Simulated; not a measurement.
# Sn8Nb8Rh8, PBE: a self-consistent calculation at fixed positions

Program: an electronic-structure code (development build), plane waves with its own PAW datasets. The cell is strained, with displaced atoms. It was generated, and needn't be a real material.

## Input

Lengths are in Å, energies in eV and positions fractional. Keys for the starting density, mixing and convergence are left out.

```yaml
crystal:
  lattice:
    - [3.08749, -3.079897, 6.16955]
    - [-0.009619, -6.191225, -6.180456]
    - [6.198139, 6.194881, 0.005964]
  atoms:
    - { symbol: Sn, position: [0.137497, 0.878737, 0.168938] }
    - { symbol: Sn, position: [0.127719, 0.887232, 0.691501] }
    - { symbol: Sn, position: [0.633909, 0.883343, 0.974454] }
    - { symbol: Sn, position: [0.649747, 0.881648, 0.434499] }
    - { symbol: Sn, position: [0.116215, 0.344707, 0.179355] }
    - { symbol: Sn, position: [0.146491, 0.335844, 0.65749] }
    - { symbol: Sn, position: [0.612365, 0.358026, 0.908267] }
    - { symbol: Sn, position: [0.621956, 0.379292, 0.443441] }
    - { symbol: Nb, position: [0.009718, 0.008484, 0.023747] }
    - { symbol: Nb, position: [0.997426, 0.013667, 0.516792] }
    - { symbol: Nb, position: [0.507359, 0.999708, 0.7464] }
    - { symbol: Nb, position: [0.469797, 0.002788, 0.242389] }
    - { symbol: Nb, position: [0.99168, 0.515046, 0.005676] }
    - { symbol: Nb, position: [0.017141, 0.464008, 0.482448] }
    - { symbol: Nb, position: [0.491412, 0.468044, 0.741017] }
    - { symbol: Nb, position: [0.50585, 0.482499, 0.241875] }
    - { symbol: Rh, position: [0.227652, 0.710639, 0.366398] }
    - { symbol: Rh, position: [0.245364, 0.736858, 0.854645] }
    - { symbol: Rh, position: [0.737064, 0.75675, 0.138745] }
    - { symbol: Rh, position: [0.756992, 0.75255, 0.631128] }
    - { symbol: Rh, position: [0.241862, 0.232994, 0.36491] }
    - { symbol: Rh, position: [0.22419, 0.241916, 0.85334] }
    - { symbol: Rh, position: [0.744086, 0.240648, 0.129865] }
    - { symbol: Rh, position: [0.774018, 0.246447, 0.638685] }
kpoints:
  mp_grid: { grid: [3, 3, 3], shift: [0.0, 0.0, 0.0] }
magnetization:
  spin_polarized: false
scf:
  occupations: { method: fermi_dirac }
  lower_state_search: "off"
hamiltonian:
  pseudopotentials: { kind: paw }
  xc: pbe
basis:
  ecutwfc: 420
```

## Result

- Free energy: -135819.2799 eV per cell, -5659.1367 eV per atom (its zero depends on the PAW datasets)
- Energy extrapolated to zero smearing: -135818.8539 eV per cell
- Valence electrons: 352
- k-points at the start of the run: 14
- Spin: not polarised

Electrons near each atom are the smooth valence density's integral over a sphere (radii in Å: Sn 1.40, Nb 1.40, Rh 1.40). The spheres may overlap, only waves up to 11 Å⁻¹ are summed, and the values aren't ionic charges.

| Atom | Electrons |
|---|---|
| Sn 1 | 13.05 |
| Sn 2 | 12.76 |
| Sn 3 | 12.81 |
| Sn 4 | 12.84 |
| Sn 5 | 12.99 |
| Sn 6 | 13.26 |
| Sn 7 | 12.93 |
| Sn 8 | 12.79 |
| Nb 9 | 11.57 |
| Nb 10 | 11.62 |
| Nb 11 | 11.23 |
| Nb 12 | 11.50 |
| Nb 13 | 11.14 |
| Nb 14 | 11.28 |
| Nb 15 | 11.52 |
| Nb 16 | 11.20 |
| Rh 17 | 16.15 |
| Rh 18 | 16.20 |
| Rh 19 | 16.39 |
| Rh 20 | 16.18 |
| Rh 21 | 16.60 |
| Rh 22 | 16.48 |
| Rh 23 | 16.29 |
| Rh 24 | 16.36 |

Long-wave Fourier components of the smooth valence density, as the integral over the cell of the density times exp(-iG·r), in electrons:

| h k l | d, Å | Re | Im |
|---|---|---|---|
| 0 1 -1 | 7.469 | 0.72 | 5.89 |
| 0 0 1 | 7.467 | -1.70 | -1.23 |
| 0 1 0 | 7.136 | 6.83 | -12.9 |
| 1 0 0 | 7.124 | 6.75 | -3.38 |
| 1 -1 0 | 6.173 | 8.67 | 4.79 |
| 1 -1 1 | 5.676 | -3.20 | -3.17 |
| 1 0 -1 | 5.668 | -5.23 | 1.74 |
| 1 0 1 | 4.759 | -2.03 | 1.82 |
| 1 1 -1 | 4.755 | 3.25 | -8.73 |
| 0 1 -2 | 4.382 | -0.80 | 18.7 |
| 1 1 0 | 4.367 | -0.45 | 0.21 |
| 0 2 -1 | 4.182 | 4.63 | 4.37 |
| 1 -2 1 | 4.181 | -6.14 | -5.96 |
| 0 1 1 | 4.180 | 9.51 | 5.18 |

This state isn't known to be the ground state.
